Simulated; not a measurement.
# Al2Sb4Hg, PBEsol: a self-consistent calculation at fixed positions

Program: an electronic-structure code (development build), plane waves with its own PAW datasets. The cell is a known structure type with other elements put in, at an estimated volume. It was generated, and needn't be a real material.

## Input

Lengths are in Å, energies in eV and positions fractional. Keys for the starting density, mixing and convergence are left out.

```yaml
crystal:
  lattice:
    - [0.0, 5.818081, 0.0]
    - [5.818081, 0.0, 0.0]
    - [2.909041, 2.909041, -5.867502]
  atoms:
    - { symbol: Al, position: [0.75, 0.25, 0.5] }
    - { symbol: Sb, position: [0.375, 0.375, 0.75] }
    - { symbol: Sb, position: [0.625, 0.125, 0.25] }
    - { symbol: Sb, position: [0.875, 0.875, 0.75] }
    - { symbol: Sb, position: [0.125, 0.625, 0.25] }
    - { symbol: Hg, position: [0.0, 0.0, 0.0] }
    - { symbol: Al, position: [0.5, 0.5, 0.0] }
kpoints:
  mp_grid: { grid: [4, 4, 3], shift: [0.0, 0.0, 0.0] }
magnetization:
  spin_polarized: false
scf:
  occupations: { method: fermi_dirac }
  lower_state_search: "off"
hamiltonian:
  pseudopotentials: { kind: paw }
  xc: pbesol
basis:
  ecutwfc: 420
```

## Result

- Free energy: -40346.0504 eV per cell, -5763.7215 eV per atom (its zero depends on the PAW datasets)
- Energy extrapolated to zero smearing: -40345.9881 eV per cell
- Valence electrons: 86
- k-points at the start of the run: 26
- Spin: not polarised

Electrons near each atom are the smooth valence density's integral over a sphere (radii in Å: Al 1.40, Sb 1.40, Hg 1.40). The spheres may overlap, only waves up to 11 Å⁻¹ are summed, and the values aren't ionic charges.

| Atom | Electrons |
|---|---|
| Al 1 | 2.38 |
| Sb 2 | 13.28 |
| Sb 3 | 13.28 |
| Sb 4 | 13.28 |
| Sb 5 | 13.28 |
| Hg 6 | 19.05 |
| Al 7 | 2.38 |

Long-wave Fourier components of the smooth valence density, as its integral over the cell times exp(-iG·r), in electrons:

| h k l | d, Å | Re | Im |
|---|---|---|---|
| 0 0 1 | 5.867 | 17.4 | 0.00 |
| 0 1 0 | 5.213 | 15.1 | -1.72 |
| 0 1 1 | 5.213 | 15.1 | 1.72 |
| 1 0 0 | 5.213 | 15.1 | 1.72 |
| 1 0 1 | 5.213 | 15.1 | -1.72 |
| 1 1 1 | 4.114 | 15.3 | 0.00 |
| 1 -1 0 | 4.114 | 15.3 | 0.00 |
| 1 1 2 | 3.369 | 15.1 | -38.8 |
| 1 1 0 | 3.369 | 15.1 | 38.8 |
| 1 -1 1 | 3.369 | 15.1 | 38.8 |
| 1 -1 -1 | 3.369 | 15.1 | -38.8 |
| 0 1 2 | 3.246 | 12.5 | -0.66 |
| 0 1 -1 | 3.246 | 12.5 | 0.66 |
| 1 0 2 | 3.246 | 12.5 | 0.67 |

This state isn't known to be the ground state.
